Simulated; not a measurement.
# Se2Cu3Cl2O6, PBE: a self-consistent calculation at fixed positions

Program: an electronic-structure code (development build), plane waves with its own PAW datasets. The cell is a slab in vacuum. It was generated, and needn't be a real material.

## Input

Lengths are in Å, energies in eV and positions fractional. Keys for the starting density, mixing and convergence are left out.

```yaml
crystal:
  lattice:
    - [5.467375, 0.0, 0.0]
    - [2.151979, 7.269041, 0.0]
    - [0.0, 0.0, 22.44066476]
  atoms:
    - { symbol: Se, position: [0.945792, 0.784292, 0.46648828] }
    - { symbol: Se, position: [0.355673, 0.381362, 0.55293369] }
    - { symbol: Cu, position: [0.115181, 0.065359, 0.50158284] }
    - { symbol: Cu, position: [0.709035, 0.955822, 0.59432556] }
    - { symbol: Cu, position: [0.638501, 0.164448, 0.40567444] }
    - { symbol: Cl, position: [0.544604, 0.739281, 0.57168719] }
    - { symbol: Cl, position: [0.807347, 0.416977, 0.43514968] }
    - { symbol: O, position: [0.170711, 0.919955, 0.43989342] }
    - { symbol: O, position: [0.41272, 0.201287, 0.48232679] }
    - { symbol: O, position: [0.124965, 0.24279, 0.56182013] }
    - { symbol: O, position: [0.918475, 0.927299, 0.53035619] }
    - { symbol: O, position: [0.579511, 0.251317, 0.58032176] }
    - { symbol: O, position: [0.660132, 0.907766, 0.42541691] }
kpoints:
  mp_grid: { grid: [4, 3, 1], shift: [0.0, 0.0, 0.0] }
magnetization:
  spin_polarized: false
scf:
  occupations: { method: fermi_dirac }
hamiltonian:
  pseudopotentials: { kind: paw }
  xc: pbe
basis:
  ecutwfc: 420
```

## Result

- Free energy: -36364.5939 eV per cell, -2797.2765 eV per atom (its zero depends on the PAW datasets)
- Energy extrapolated to zero smearing: -36364.4989 eV per cell
- Valence electrons: 139
- k-points at the start of the run: 7
- Spin: not polarised

Electrons near each atom are the smooth valence density's integral over a sphere (radii in Å: Se 1.40, Cu 1.40, Cl 1.28, O 0.95). The spheres may overlap, only waves up to 11 Å⁻¹ are summed, and the values aren't ionic charges.

| Atom | Electrons |
|---|---|
| Se 1 | 15.69 |
| Se 2 | 16.70 |
| Cu 3 | 19.49 |
| Cu 4 | 18.72 |
| Cu 5 | 18.24 |
| Cl 6 | 6.22 |
| Cl 7 | 6.13 |
| O 8 | 5.61 |
| O 9 | 5.46 |
| O 10 | 5.58 |
| O 11 | 5.79 |
| O 12 | 6.04 |
| O 13 | 5.56 |

Long-wave Fourier components of the smooth valence density, as its integral over the cell times exp(-iG·r), in electrons:

| h k l | d, Å | Re | Im |
|---|---|---|---|
| 0 0 1 | 22.441 | -127 | 3.00 |
| 0 0 2 | 11.220 | 93.7 | -5.12 |
| 0 0 3 | 7.480 | -50.1 | 5.75 |
| 0 1 0 | 7.269 | 46.1 | -18.6 |
| 0 1 1 | 6.915 | -44.1 | 15.7 |
| 0 1 -1 | 6.915 | -38.9 | 17.1 |
| 0 1 2 | 6.101 | 32.0 | -8.33 |
| 0 1 -2 | 6.101 | 26.9 | -12.4 |
| 0 0 4 | 5.610 | 8.54 | -4.78 |
| 1 0 0 | 5.242 | -2.80 | 17.4 |
| 0 1 3 | 5.213 | -12.8 | -1.67 |
| 0 1 -3 | 5.213 | -15.8 | 7.10 |
| 1 0 1 | 5.105 | 2.92 | -15.7 |
| 1 0 -1 | 5.105 | -4.41 | -8.23 |

This state isn't known to be the ground state.
